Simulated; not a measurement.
# CdHgF2, a composed functional: a self-consistent calculation at fixed positions

Program: an electronic-structure code (development build), plane waves with its own PAW datasets. The cell is a known structure type with other elements put in, at an estimated volume. It was generated, and needn't be a real material.

## Input

Lengths are in Å, energies in eV and positions fractional. Keys for the starting density, mixing and convergence are left out.

```yaml
crystal:
  lattice:
    - [3.057191, 1.778767, 0.0]
    - [3.057191, -1.778767, 0.0]
    - [0.13316, 0.0, -6.054175]
  atoms:
    - { symbol: Cd, position: [0.0, 0.0, 0.0] }
    - { symbol: Hg, position: [0.5, 0.5, 0.5] }
    - { symbol: F, position: [0.3343, 0.3343, 0.2067] }
    - { symbol: F, position: [0.6657, 0.6657, 0.7933] }
kpoints:
  mp_grid: { grid: [6, 6, 3], shift: [0.5, 0.5, 0.5] }
magnetization:
  spin_polarized: false
scf:
  occupations: { method: fermi_dirac }
  lower_state_search: "off"
hamiltonian:
  pseudopotentials: { kind: paw }
  xc: { exchange: rpbe, correlation: lyp }
basis:
  ecutwfc: 420
```

## Result

- Free energy: -23693.6929 eV per cell, -5923.4232 eV per atom (its zero depends on the PAW datasets)
- Energy extrapolated to zero smearing: -23693.6791 eV per cell
- Valence electrons: 54
- k-points at the start of the run: 33
- Spin: not polarised

Electrons near each atom are the smooth valence density's integral over a sphere (radii in Å: Cd 1.40, Hg 1.40, F 0.96). The spheres may overlap, only waves up to 11 Å⁻¹ are summed, and the values aren't ionic charges.

| Atom | Electrons |
|---|---|
| Cd 1 | 18.55 |
| Hg 2 | 18.70 |
| F 3 | 6.73 |
| F 4 | 6.73 |

Long-wave Fourier components of the smooth valence density, as its integral over the cell times exp(-iG·r), in electrons:

| h k l | d, Å | Re | Im |
|---|---|---|---|
| 0 0 1 | 6.054 | 3.73 | 0.00 |
| 1 0 0 | 3.075 | -4.66 | 0.00 |
| 0 1 0 | 3.075 | -4.66 | 0.00 |
| 1 1 0 | 3.057 | 20.9 | 0.00 |
| 0 0 2 | 3.027 | 16.8 | 0.00 |
| 0 1 1 | 2.754 | 14.2 | 0.00 |
| 1 0 1 | 2.754 | 14.2 | 0.00 |
| 1 1 1 | 2.753 | 8.40 | 0.00 |
| 1 0 -1 | 2.729 | 31.3 | 0.00 |
| 0 1 -1 | 2.729 | 31.3 | 0.00 |
| 1 1 -1 | 2.705 | -8.88 | 0.00 |
| 1 1 2 | 2.175 | 26.8 | 0.00 |
| 0 1 2 | 2.169 | 1.24 | 0.00 |
| 1 0 2 | 2.169 | 1.24 | 0.00 |

This state isn't known to be the ground state.
